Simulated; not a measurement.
# Ga7N8, PBE: a self-consistent calculation at fixed positions

Program: an electronic-structure code (development build), plane waves with its own PAW datasets. The cell is a crystal's, with a point defect. It was generated, and needn't be a real material.

## Input

Lengths are in Å, energies in eV and positions fractional. Keys for the starting density, mixing and convergence are left out.

```yaml
crystal:
  lattice:
    - [0.0, 4.5122426, 4.5122426]
    - [4.5122426, 0.0, 4.5122426]
    - [4.5122426, 4.5122426, 0.0]
  atoms:
    - { symbol: Ga, position: [0.0, 0.0, 0.5] }
    - { symbol: Ga, position: [0.0, 0.5, 0.0] }
    - { symbol: Ga, position: [0.0, 0.5, 0.5] }
    - { symbol: Ga, position: [0.5, 0.0, 0.0] }
    - { symbol: Ga, position: [0.5, 0.0, 0.5] }
    - { symbol: Ga, position: [0.5, 0.5, 0.0] }
    - { symbol: Ga, position: [0.5, 0.5, 0.5] }
    - { symbol: "N", position: [0.125, 0.125, 0.125], spin: 0.06 }
    - { symbol: "N", position: [0.125, 0.125, 0.625], spin: 0.0 }
    - { symbol: "N", position: [0.125, 0.625, 0.125], spin: 0.06 }
    - { symbol: "N", position: [0.125, 0.625, 0.625] }
    - { symbol: "N", position: [0.625, 0.125, 0.125], spin: 0.0 }
    - { symbol: "N", position: [0.625, 0.125, 0.625] }
    - { symbol: "N", position: [0.625, 0.625, 0.125] }
    - { symbol: "N", position: [0.625, 0.625, 0.625] }
kpoints:
  mp_grid: { grid: [4, 4, 4], shift: [0.0, 0.0, 0.0] }
magnetization:
  spin_polarized: true
scf:
  occupations: { method: fermi_dirac, width: 0.014 }
hamiltonian:
  pseudopotentials: { kind: paw }
  xc: pbe
basis:
  ecutwfc: 420
```

## Result

- Free energy: -29553.1005 eV per cell, -1970.2067 eV per atom (its zero depends on the PAW datasets)
- Valence electrons: 131
- Spin: collinear
- Total spin moment of the cell: about 2.6 μB

Electrons near each atom are the smooth valence density's integral over a sphere (radii in Å: Ga 1.40, N 1.02). The spheres may overlap, only waves up to 11 Å⁻¹ are summed, and the values aren't ionic charges. The spin moments are the program's own, from other spheres that don't overlap.

| Atom | Electrons | Spin moment, μB |
|---|---|---|
| Ga 1 | 12.93 | 0.00 |
| Ga 2 | 12.93 | 0.00 |
| Ga 3 | 12.93 | 0.00 |
| Ga 4 | 12.93 | 0.00 |
| Ga 5 | 12.93 | 0.00 |
| Ga 6 | 12.93 | 0.00 |
| Ga 7 | 12.92 | 0.00 |
| N 8 | 4.75 | 0.52 |
| N 9 | 4.75 | 0.52 |
| N 10 | 4.75 | 0.52 |
| N 11 | 4.99 | -0.01 |
| N 12 | 4.75 | 0.52 |
| N 13 | 4.99 | -0.01 |
| N 14 | 4.99 | -0.01 |
| N 15 | 4.99 | -0.01 |

Long-wave Fourier components of the smooth valence density, as its integral over the cell times exp(-iG·r), in electrons:

| h k l | d, Å | Re | Im |
|---|---|---|---|
| 0 0 1 | 5.210 | -11.2 | 0.06 |
| 0 1 0 | 5.210 | -11.2 | 0.06 |
| 1 0 0 | 5.210 | -11.2 | 0.06 |
| 1 1 1 | 5.210 | -11.2 | -0.06 |
| 0 1 1 | 4.512 | -10.7 | 0.00 |
| 1 0 1 | 4.512 | -10.7 | 0.00 |
| 1 1 0 | 4.512 | -10.7 | 0.00 |
| 0 1 -1 | 3.191 | -9.32 | 0.00 |
| 1 0 -1 | 3.191 | -9.32 | 0.00 |
| 1 1 2 | 3.191 | -9.32 | 0.00 |
| 1 2 1 | 3.191 | -9.32 | 0.00 |
| 1 -1 0 | 3.191 | -9.32 | 0.00 |
| 2 1 1 | 3.191 | -9.32 | 0.00 |
| 1 1 -1 | 2.721 | -8.47 | -0.11 |

This state isn't known to be the ground state.
